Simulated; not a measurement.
# S6Ba2Ag2Er2, PBE: a self-consistent calculation at fixed positions

Program: an electronic-structure code (development build), plane waves with its own PAW datasets. The cell matches entry 1509220 of the Crystallography Open Database, at 1.050 times its volume per atom.

## Input

Lengths are in Å, energies in eV and positions fractional. Keys for the starting density, mixing and convergence are left out.

```yaml
crystal:
  lattice:
    - [0.0, 4.079337, 0.0]
    - [8.811125, -2.039669, 0.0]
    - [1.979068, 0.0, -8.417988]
  atoms:
    - { symbol: S, position: [0.5, 0.0, 0.5] }
    - { symbol: S, position: [0.6764, 0.3528, 0.6986] }
    - { symbol: S, position: [0.3236, 0.6472, 0.3014] }
    - { symbol: S, position: [0.0, 0.0, 0.0] }
    - { symbol: S, position: [0.3263, 0.6526, 0.8683] }
    - { symbol: S, position: [0.6737, 0.3474, 0.1317] }
    - { symbol: Ba, position: [0.136, 0.272, 0.4315] }
    - { symbol: Ba, position: [0.864, 0.728, 0.5685] }
    - { symbol: Ag, position: [0.5138, 0.0276, 0.7911] }
    - { symbol: Ag, position: [0.4862, 0.9724, 0.2089] }
    - { symbol: Er, position: [0.1638, 0.3276, 0.9195] }
    - { symbol: Er, position: [0.8362, 0.6724, 0.0805] }
kpoints:
  mp_grid: { grid: [5, 2, 2], shift: [0.5, 0.5, 0.0] }
magnetization:
  spin_polarized: false
scf:
  occupations: { method: fermi_dirac }
  lower_state_search: "off"
hamiltonian:
  pseudopotentials: { kind: paw }
  xc: pbe
basis:
  ecutwfc: 420
```

## Result

- Free energy: -56682.9121 eV per cell, -4723.5760 eV per atom (its zero depends on the PAW datasets)
- Energy extrapolated to zero smearing: -56682.2927 eV per cell
- Valence electrons: 138
- k-points at the start of the run: 10
- Spin: not polarised

Electrons near each atom are the smooth valence density's integral over a sphere (radii in Å: S 1.32, Ba 1.40, Ag 1.40, Er 1.40). The spheres may overlap, only waves up to 11 Å⁻¹ are summed, and the values aren't ionic charges.

| Atom | Electrons |
|---|---|
| S 1 | 5.36 |
| S 2 | 5.32 |
| S 3 | 5.32 |
| S 4 | 5.30 |
| S 5 | 5.34 |
| S 6 | 5.34 |
| Ba 7 | 7.36 |
| Ba 8 | 7.36 |
| Ag 9 | 17.92 |
| Ag 10 | 17.92 |
| Er 11 | 19.92 |
| Er 12 | 19.92 |

Long-wave Fourier components of the smooth valence density, as its integral over the cell times exp(-iG·r), in electrons:

| h k l | d, Å | Re | Im |
|---|---|---|---|
| 0 1 0 | 8.577 | 11.8 | 0.00 |
| 0 0 1 | 8.418 | 33.6 | 0.00 |
| 0 1 1 | 6.841 | 10.2 | 0.00 |
| 0 1 -1 | 5.420 | -24.8 | 0.00 |
| 0 2 0 | 4.289 | 1.74 | 0.00 |
| 0 2 1 | 4.233 | -5.62 | 0.00 |
| 0 0 2 | 4.209 | -0.05 | 0.00 |
| 0 1 2 | 4.175 | 2.90 | 0.00 |
| 1 0 0 | 3.969 | -12.6 | 0.00 |
| 1 -1 0 | 3.969 | -12.6 | 0.00 |
| 1 0 1 | 3.665 | 14.4 | 0.00 |
| 1 -1 -1 | 3.665 | 14.4 | 0.00 |
| 1 0 -1 | 3.519 | 0.81 | 0.00 |
| 1 -1 1 | 3.519 | 0.81 | 0.00 |

This state isn't known to be the ground state.
